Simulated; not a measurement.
# Si2Al2Sr3, PBE: a self-consistent calculation at fixed positions

Program: an electronic-structure code (development build), plane waves with its own PAW datasets. The cell is strained, with displaced atoms. It was generated, and needn't be a real material.

## Input

Lengths are in Å, energies in eV and positions fractional. Keys for the starting density, mixing and convergence are left out.

```yaml
crystal:
  lattice:
    - [0.098332, 0.110268, 4.933693]
    - [3.957991, -0.077794, 0.082945]
    - [1.748332, 9.168863, -2.208369]
  atoms:
    - { symbol: Si, position: [0.387232, 0.676707, 0.714473] }
    - { symbol: Si, position: [0.689023, 0.31641, 0.27638] }
    - { symbol: Al, position: [0.459036, 0.082621, 0.879522] }
    - { symbol: Al, position: [0.538696, 0.942661, 0.114083] }
    - { symbol: Sr, position: [0.014302, 0.523903, 0.988981] }
    - { symbol: Sr, position: [0.148625, 0.81075, 0.39653] }
    - { symbol: Sr, position: [0.810356, 0.186345, 0.607881] }
kpoints:
  mp_grid: { grid: [4, 5, 2], shift: [0.0, 0.0, 0.0] }
magnetization:
  spin_polarized: false
scf:
  occupations: { method: fermi_dirac }
  lower_state_search: "off"
hamiltonian:
  pseudopotentials: { kind: paw }
  xc: pbe
basis:
  ecutwfc: 420
```

## Result

- Free energy: -12980.1768 eV per cell, -1854.3110 eV per atom (its zero depends on the PAW datasets)
- Energy extrapolated to zero smearing: -12980.1273 eV per cell
- Valence electrons: 44
- k-points at the start of the run: 22
- Spin: not polarised

Electrons near each atom are the smooth valence density's integral over a sphere (radii in Å: Si 1.40, Al 1.40, Sr 1.40). The spheres may overlap, only waves up to 11 Å⁻¹ are summed, and the values aren't ionic charges.

| Atom | Electrons |
|---|---|
| Si 1 | 3.32 |
| Si 2 | 3.32 |
| Al 3 | 2.38 |
| Al 4 | 2.35 |
| Sr 5 | 8.08 |
| Sr 6 | 8.12 |
| Sr 7 | 8.10 |

Long-wave Fourier components of the smooth valence density, as its integral over the cell times exp(-iG·r), in electrons:

| h k l | d, Å | Re | Im |
|---|---|---|---|
| 0 0 1 | 9.250 | -2.72 | 0.86 |
| 1 0 0 | 4.817 | 7.60 | 0.96 |
| 1 0 -1 | 4.706 | 2.78 | 0.20 |
| 0 0 2 | 4.625 | 5.76 | 0.61 |
| 1 0 1 | 3.940 | -2.70 | -2.25 |
| 0 1 0 | 3.898 | -0.89 | 0.72 |
| 0 1 1 | 3.834 | -3.68 | 0.15 |
| 1 0 -2 | 3.764 | -0.46 | -3.57 |
| 0 1 -1 | 3.391 | -10.5 | 0.83 |
| 0 1 2 | 3.268 | -10.3 | 0.37 |
| 1 1 0 | 3.149 | 6.11 | 2.03 |
| 0 0 3 | 3.083 | 9.58 | 0.93 |
| 1 0 2 | 3.028 | 14.2 | 1.05 |
| 1 -1 -1 | 3.022 | 5.31 | 0.52 |

This state isn't known to be the ground state.
